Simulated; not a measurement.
# Pb3Ti3O9, PBEsol: a self-consistent calculation at fixed positions

Program: an electronic-structure code (development build), plane waves with its own PAW datasets. The cell is a slab in vacuum. It was generated, and needn't be a real material.

## Input

Lengths are in Å, energies in eV and positions fractional. Keys for the starting density, mixing and convergence are left out.

```yaml
crystal:
  lattice:
    - [3.968677, 0.0, 0.0]
    - [0.000407, 4.048577, 0.0]
    - [0.0, 0.0, 23.6803]
  atoms:
    - { symbol: Pb, position: [0.009553, 0.99127, 0.045315] }
    - { symbol: Pb, position: [0.011398, 0.995003, 0.206512] }
    - { symbol: Pb, position: [0.000559, 0.000443, 0.377552] }
    - { symbol: Ti, position: [0.50528, 0.51684, 0.125178] }
    - { symbol: Ti, position: [0.504242, 0.533982, 0.292131] }
    - { symbol: Ti, position: [0.510284, 0.518125, 0.461359] }
    - { symbol: O, position: [0.505394, 0.071473, 0.126457] }
    - { symbol: O, position: [0.495929, 0.059096, 0.292368] }
    - { symbol: O, position: [0.516347, 0.074051, 0.464274] }
    - { symbol: O, position: [0.009437, 0.579759, 0.126659] }
    - { symbol: O, position: [0.006362, 0.56768, 0.292345] }
    - { symbol: O, position: [0.999284, 0.580835, 0.46166] }
    - { symbol: O, position: [0.513262, 0.559857, 0.039759] }
    - { symbol: O, position: [0.499059, 0.560291, 0.207635] }
    - { symbol: O, position: [0.485621, 0.577339, 0.374946] }
kpoints:
  mp_grid: { grid: [5, 5, 1], shift: [0.0, 0.5, 0.0] }
magnetization:
  spin_polarized: false
scf:
  occupations: { method: fermi_dirac }
  lower_state_search: "off"
hamiltonian:
  pseudopotentials: { kind: paw }
  xc: pbesol
basis:
  ecutwfc: 420
```

## Result

- Free energy: -47744.0408 eV per cell, -3182.9361 eV per atom (its zero depends on the PAW datasets)
- Energy extrapolated to zero smearing: -47744.0407 eV per cell
- Valence electrons: 132
- k-points at the start of the run: 13
- Spin: not polarised

Electrons near each atom are the smooth valence density's integral over a sphere (radii in Å: Pb 1.40, Ti 1.40, O 0.95). The spheres may overlap, only waves up to 11 Å⁻¹ are summed, and the values aren't ionic charges.

| Atom | Electrons |
|---|---|
| Pb 1 | 11.74 |
| Pb 2 | 11.79 |
| Pb 3 | 11.77 |
| Ti 4 | 11.93 |
| Ti 5 | 11.72 |
| Ti 6 | 11.52 |
| O 7 | 5.67 |
| O 8 | 5.63 |
| O 9 | 5.62 |
| O 10 | 5.66 |
| O 11 | 5.65 |
| O 12 | 5.61 |
| O 13 | 5.51 |
| O 14 | 5.66 |
| O 15 | 5.63 |

Long-wave Fourier components of the smooth valence density, as its integral over the cell times exp(-iG·r), in electrons:

| h k l | d, Å | Re | Im |
|---|---|---|---|
| 0 0 1 | 23.680 | -2.45 | -83.8 |
| 0 0 2 | 11.840 | 0.73 | -1.54 |
| 0 0 3 | 7.893 | -5.41 | -28.8 |
| 0 0 4 | 5.920 | 0.35 | -0.11 |
| 0 0 5 | 4.736 | -10.5 | -17.3 |
| 0 1 0 | 4.049 | -11.1 | 11.3 |
| 0 1 1 | 3.991 | 13.7 | 7.37 |
| 0 1 -1 | 3.991 | -1.28 | -6.46 |
| 1 0 0 | 3.969 | -12.9 | -0.16 |
| 0 0 6 | 3.947 | 2.86 | 13.0 |
| 1 0 1 | 3.914 | 5.32 | 7.14 |
| 1 0 -1 | 3.914 | 6.93 | -8.91 |
| 0 1 2 | 3.831 | -0.65 | -0.82 |
| 0 1 -2 | 3.831 | 0.47 | -0.44 |

This state isn't known to be the ground state.
